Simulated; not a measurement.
# Rh2BrGe2, r2SCAN: a self-consistent calculation at fixed positions

Program: an electronic-structure code (development build), plane waves with its own PAW datasets. The cell is a known structure type with other elements put in, at an estimated volume. It was generated, and needn't be a real material.

## Input

Lengths are in Å, energies in eV and positions fractional. Keys for the starting density, mixing and convergence are left out.

```yaml
crystal:
  lattice:
    - [0.0, 4.097017, 0.0]
    - [4.097017, 0.0, 0.0]
    - [2.048508, 2.048508, -5.041072]
  atoms:
    - { symbol: Rh, position: [0.75, 0.25, 0.5] }
    - { symbol: Rh, position: [0.25, 0.75, 0.5] }
    - { symbol: Br, position: [0.0, 0.0, 0.0] }
    - { symbol: Ge, position: [0.375, 0.375, 0.25] }
    - { symbol: Ge, position: [0.625, 0.625, 0.75] }
kpoints:
  mp_grid: { grid: [5, 5, 4], shift: [0.0, 0.0, 0.0] }
magnetization:
  spin_polarized: false
scf:
  occupations: { method: fermi_dirac, width: 0.0318 }
  lower_state_search: "off"
hamiltonian:
  pseudopotentials: { kind: paw }
  xc: r2scan
basis:
  ecutwfc: 500
```

## Result

- Free energy: -24229.9380 eV per cell, -4845.9876 eV per atom (its zero depends on the PAW datasets)
- Energy extrapolated to zero smearing: -24229.9348 eV per cell
- Valence electrons: 69
- k-points at the start of the run: 33
- Spin: not polarised

Electrons near each atom are the smooth valence density's integral over a sphere (radii in Å: Rh 1.40, Br 1.40, Ge 1.40). The spheres may overlap, only waves up to 11 Å⁻¹ are summed, and the values aren't ionic charges.

| Atom | Electrons |
|---|---|
| Rh 1 | 16.54 |
| Rh 2 | 16.54 |
| Br 3 | 6.12 |
| Ge 4 | 13.36 |
| Ge 5 | 13.36 |

Long-wave Fourier components of the smooth valence density, as its integral over the cell times exp(-iG·r), in electrons:

| h k l | d, Å | Re | Im |
|---|---|---|---|
| 0 0 1 | 5.041 | -23.5 | 0.00 |
| 0 1 0 | 3.796 | -11.3 | 0.00 |
| 0 1 1 | 3.796 | -11.3 | 0.00 |
| 1 0 1 | 3.796 | -11.3 | 0.00 |
| 1 0 0 | 3.796 | -11.3 | 0.00 |
| 1 1 1 | 2.897 | 0.73 | 0.00 |
| 1 -1 0 | 2.897 | 0.72 | 0.00 |
| 0 1 2 | 2.598 | 14.6 | 0.00 |
| 0 1 -1 | 2.598 | 14.6 | 0.00 |
| 1 0 2 | 2.598 | 14.6 | 0.00 |
| 1 0 -1 | 2.598 | 14.6 | 0.00 |
| 0 0 2 | 2.521 | 2.84 | 0.00 |
| 1 1 0 | 2.512 | 20.0 | 0.00 |
| 1 1 2 | 2.512 | 20.0 | 0.00 |

This state isn't known to be the ground state.
